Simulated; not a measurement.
# Sr2SbBeO6, a composed functional: a self-consistent calculation at fixed positions

Program: an electronic-structure code (development build), plane waves with its own PAW datasets. The cell is a known structure type with other elements put in, at an estimated volume. It was generated, and needn't be a real material.

## Input

Lengths are in Å, energies in eV and positions fractional. Keys for the starting density, mixing and convergence are left out.

```yaml
crystal:
  lattice:
    - [0.0, 5.495699, 0.0]
    - [5.495699, 0.0, 0.0]
    - [2.74785, 2.74785, -3.99746]
  atoms:
    - { symbol: Sr, position: [0.258, 0.758, 0.484] }
    - { symbol: Sr, position: [0.758, 0.258, 0.484] }
    - { symbol: Sb, position: [0.001, 0.001, 0.998] }
    - { symbol: Be, position: [0.496, 0.496, 0.008] }
    - { symbol: O, position: [0.767, 0.767, 0.466] }
    - { symbol: O, position: [0.232, 0.232, 0.536] }
    - { symbol: O, position: [0.263, 0.263, 0.956] }
    - { symbol: O, position: [0.263, 0.781, 0.956] }
    - { symbol: O, position: [0.781, 0.781, 0.956] }
    - { symbol: O, position: [0.781, 0.263, 0.956] }
kpoints:
  mp_grid: { grid: [4, 4, 5], shift: [0.0, 0.0, 0.0] }
magnetization:
  spin_polarized: false
scf:
  occupations: { method: fermi_dirac }
  lower_state_search: "off"
hamiltonian:
  pseudopotentials: { kind: paw }
  xc:
    exchange: { pbe: { weight: 1.0, kappa: 0.959, mu: 0.26 } }
    correlation: pbe
basis:
  ecutwfc: 420
```

## Result

- Free energy: -17188.6338 eV per cell, -1718.8634 eV per atom (its zero depends on the PAW datasets)
- Energy extrapolated to zero smearing: -17188.5482 eV per cell
- Valence electrons: 73
- k-points at the start of the run: 27
- Spin: not polarised

Electrons near each atom are the smooth valence density's integral over a sphere (radii in Å: Sr 1.40, Sb 1.40, Be 1.31, O 0.95). The spheres may overlap, only waves up to 11 Å⁻¹ are summed, and the values aren't ionic charges.

| Atom | Electrons |
|---|---|
| Sr 1 | 8.05 |
| Sr 2 | 8.05 |
| Sb 3 | 15.11 |
| Be 4 | 1.65 |
| O 5 | 5.77 |
| O 6 | 5.78 |
| O 7 | 5.76 |
| O 8 | 5.76 |
| O 9 | 5.76 |
| O 10 | 5.76 |

Long-wave Fourier components of the smooth valence density, as its integral over the cell times exp(-iG·r), in electrons:

| h k l | d, Å | Re | Im |
|---|---|---|---|
| 0 1 0 | 4.529 | 12.7 | -0.25 |
| 0 1 1 | 4.529 | 12.7 | 0.25 |
| 1 0 0 | 4.529 | 12.7 | -0.25 |
| 1 0 1 | 4.529 | 12.7 | 0.25 |
| 0 0 1 | 3.998 | 8.93 | 4.62 |
| 1 1 1 | 3.886 | 9.45 | 0.00 |
| 1 -1 0 | 3.886 | 9.45 | 0.00 |
| 1 1 0 | 2.786 | 8.55 | -0.97 |
| 1 -1 1 | 2.786 | 8.55 | 0.97 |
| 1 -1 -1 | 2.786 | 8.55 | -0.97 |
| 1 1 2 | 2.786 | 8.55 | 0.97 |
| 0 2 1 | 2.748 | 8.28 | 0.00 |
| 2 0 1 | 2.748 | 8.28 | 0.00 |
| 0 1 -1 | 2.398 | 5.40 | -0.52 |

This state isn't known to be the ground state.
